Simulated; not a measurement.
# IrF6SrPb6Y2, r2SCAN: a self-consistent calculation at fixed positions

Program: an electronic-structure code (development build), plane waves with its own PAW datasets. The cell is a stack of two films. It was generated, and needn't be a real material.

## Input

Lengths are in Å, energies in eV and positions fractional. Keys for the starting density, mixing and convergence are left out.

```yaml
crystal:
  lattice:
    - [4.907584, 0.061439, 0.035181]
    - [-0.267156, 4.775461, 0.011357]
    - [0.110146, 0.04312, 15.357132]
  atoms:
    - { symbol: Ir, position: [0.49507, 0.957678, 0.26284] }
    - { symbol: F, position: [0.786917, 0.314392, 0.245043] }
    - { symbol: F, position: [0.576088, 0.30459, 0.058331] }
    - { symbol: F, position: [0.942258, 0.965538, 0.025702] }
    - { symbol: F, position: [0.233478, 0.596388, 0.295602] }
    - { symbol: F, position: [0.659678, 0.762933, 0.170425] }
    - { symbol: F, position: [0.258923, 0.068969, 0.19234] }
    - { symbol: Sr, position: [0.064368, 0.551151, 0.109239] }
    - { symbol: Pb, position: [0.356413, 0.635287, 0.410799] }
    - { symbol: Pb, position: [0.327809, 0.635033, 0.727103] }
    - { symbol: Pb, position: [0.845935, 0.173614, 0.42552] }
    - { symbol: Pb, position: [0.838558, 0.180495, 0.728842] }
    - { symbol: Pb, position: [0.850136, 0.646949, 0.567501] }
    - { symbol: Pb, position: [0.823151, 0.689348, 0.898696] }
    - { symbol: "Y", position: [0.324503, 0.224803, 0.573869] }
    - { symbol: "Y", position: [0.339534, 0.178637, 0.893802] }
kpoints:
  mp_grid: { grid: [4, 4, 2], shift: [0.5, 0.0, 0.5] }
magnetization:
  spin_polarized: false
scf:
  occupations: { method: fermi_dirac }
  lower_state_search: "off"
hamiltonian:
  pseudopotentials: { kind: paw }
  xc: r2scan
basis:
  ecutwfc: 500
```

## Result

- Free energy: -99607.4832 eV per cell, -6225.4677 eV per atom (its zero depends on the PAW datasets)
- Energy extrapolated to zero smearing: -99607.3821 eV per cell
- Valence electrons: 175
- k-points at the start of the run: 16
- Spin: not polarised

Electrons near each atom are the smooth valence density's integral over a sphere (radii in Å: Ir 1.40, F 0.96, Sr 1.40, Pb 1.40, Y 1.40). The spheres may overlap, only waves up to 11 Å⁻¹ are summed, and the values aren't ionic charges.

| Atom | Electrons |
|---|---|
| Ir 1 | 16.54 |
| F 2 | 6.66 |
| F 3 | 6.65 |
| F 4 | 6.69 |
| F 5 | 6.83 |
| F 6 | 6.78 |
| F 7 | 6.94 |
| Sr 8 | 7.91 |
| Pb 9 | 12.35 |
| Pb 10 | 12.08 |
| Pb 11 | 12.03 |
| Pb 12 | 12.07 |
| Pb 13 | 12.12 |
| Pb 14 | 12.01 |
| Y 15 | 8.82 |
| Y 16 | 8.63 |

Long-wave Fourier components of the smooth valence density, as its integral over the cell times exp(-iG·r), in electrons:

| h k l | d, Å | Re | Im |
|---|---|---|---|
| 0 0 1 | 15.356 | -6.52 | -13.9 |
| 0 0 2 | 7.678 | -14.7 | -1.01 |
| 0 0 3 | 5.119 | -2.79 | 6.45 |
| 1 0 0 | 4.903 | -5.05 | 6.18 |
| 0 1 0 | 4.778 | -1.39 | 2.99 |
| 1 0 1 | 4.691 | -1.01 | 19.9 |
| 1 0 -1 | 4.651 | 6.41 | -8.54 |
| 0 1 1 | 4.570 | 11.2 | -9.29 |
| 0 1 -1 | 4.556 | 4.53 | 11.8 |
| 1 0 2 | 4.160 | 20.1 | 4.69 |
| 1 0 -2 | 4.105 | 14.4 | 14.2 |
| 0 1 2 | 4.067 | -11.2 | -0.63 |
| 0 1 -2 | 4.047 | -4.89 | -4.75 |
| 0 0 4 | 3.839 | 8.67 | 9.24 |

This state isn't known to be the ground state.
